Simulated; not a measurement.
# InRb2Cl6Na, r2SCAN: a self-consistent calculation at fixed positions

Program: an electronic-structure code (development build), plane waves with its own PAW datasets. The cell is a known structure type with other elements put in, at an estimated volume. It was generated, and needn't be a real material.

## Input

Lengths are in Å, energies in eV and positions fractional. Keys for the starting density, mixing and convergence are left out.

```yaml
crystal:
  lattice:
    - [0.0, 5.281808, 5.281808]
    - [5.281808, 0.0, 5.281808]
    - [5.281808, 5.281808, 0.0]
  atoms:
    - { symbol: In, position: [0.5, 0.5, 0.5] }
    - { symbol: Rb, position: [0.25, 0.25, 0.25] }
    - { symbol: Rb, position: [0.75, 0.75, 0.75] }
    - { symbol: Cl, position: [0.73859, 0.26141, 0.26141] }
    - { symbol: Cl, position: [0.26141, 0.73859, 0.26141] }
    - { symbol: Cl, position: [0.26141, 0.73859, 0.73859] }
    - { symbol: Cl, position: [0.73859, 0.26141, 0.73859] }
    - { symbol: Cl, position: [0.26141, 0.26141, 0.73859] }
    - { symbol: Cl, position: [0.73859, 0.73859, 0.26141] }
    - { symbol: Na, position: [0.0, 0.0, 0.0] }
kpoints:
  mp_grid: { grid: [3, 3, 3], shift: [0.0, 0.0, 0.0] }
magnetization:
  spin_polarized: false
scf:
  occupations: { method: fermi_dirac, width: 0.0183 }
  lower_state_search: "off"
hamiltonian:
  pseudopotentials: { kind: paw }
  xc: r2scan
basis:
  ecutwfc: 500
```

## Result

- Free energy: -20176.8159 eV per cell, -2017.6816 eV per atom (its zero depends on the PAW datasets)
- Energy extrapolated to zero smearing: -20176.8159 eV per cell
- Valence electrons: 82
- k-points at the start of the run: 4
- Spin: not polarised

Electrons near each atom are the smooth valence density's integral over a sphere (radii in Å: In 1.40, Rb 1.40, Cl 1.28, Na 1.40). The spheres may overlap, only waves up to 11 Å⁻¹ are summed, and the values aren't ionic charges.

| Atom | Electrons |
|---|---|
| In 1 | 11.34 |
| Rb 2 | 7.43 |
| Rb 3 | 7.43 |
| Cl 4 | 6.25 |
| Cl 5 | 6.25 |
| Cl 6 | 6.25 |
| Cl 7 | 6.25 |
| Cl 8 | 6.25 |
| Cl 9 | 6.25 |
| Na 10 | 8.25 |

Long-wave Fourier components of the smooth valence density, as its integral over the cell times exp(-iG·r), in electrons:

| h k l | d, Å | Re | Im |
|---|---|---|---|
| 0 1 0 | 6.099 | -5.44 | 0.00 |
| 1 0 0 | 6.099 | -5.44 | 0.00 |
| 0 0 1 | 6.099 | -5.44 | 0.00 |
| 1 1 1 | 6.099 | -5.44 | 0.00 |
| 0 1 1 | 5.282 | 16.4 | 0.00 |
| 1 0 1 | 5.282 | 16.4 | 0.00 |
| 1 1 0 | 5.282 | 16.4 | 0.00 |
| 1 -1 0 | 3.735 | 17.4 | 0.00 |
| 1 2 1 | 3.735 | 17.4 | 0.00 |
| 2 1 1 | 3.735 | 17.4 | 0.00 |
| 0 1 -1 | 3.735 | 17.4 | 0.00 |
| 1 0 -1 | 3.735 | 17.4 | 0.00 |
| 1 1 2 | 3.735 | 17.4 | 0.00 |
| 0 2 1 | 3.185 | -0.49 | 0.00 |

This state isn't known to be the ground state.
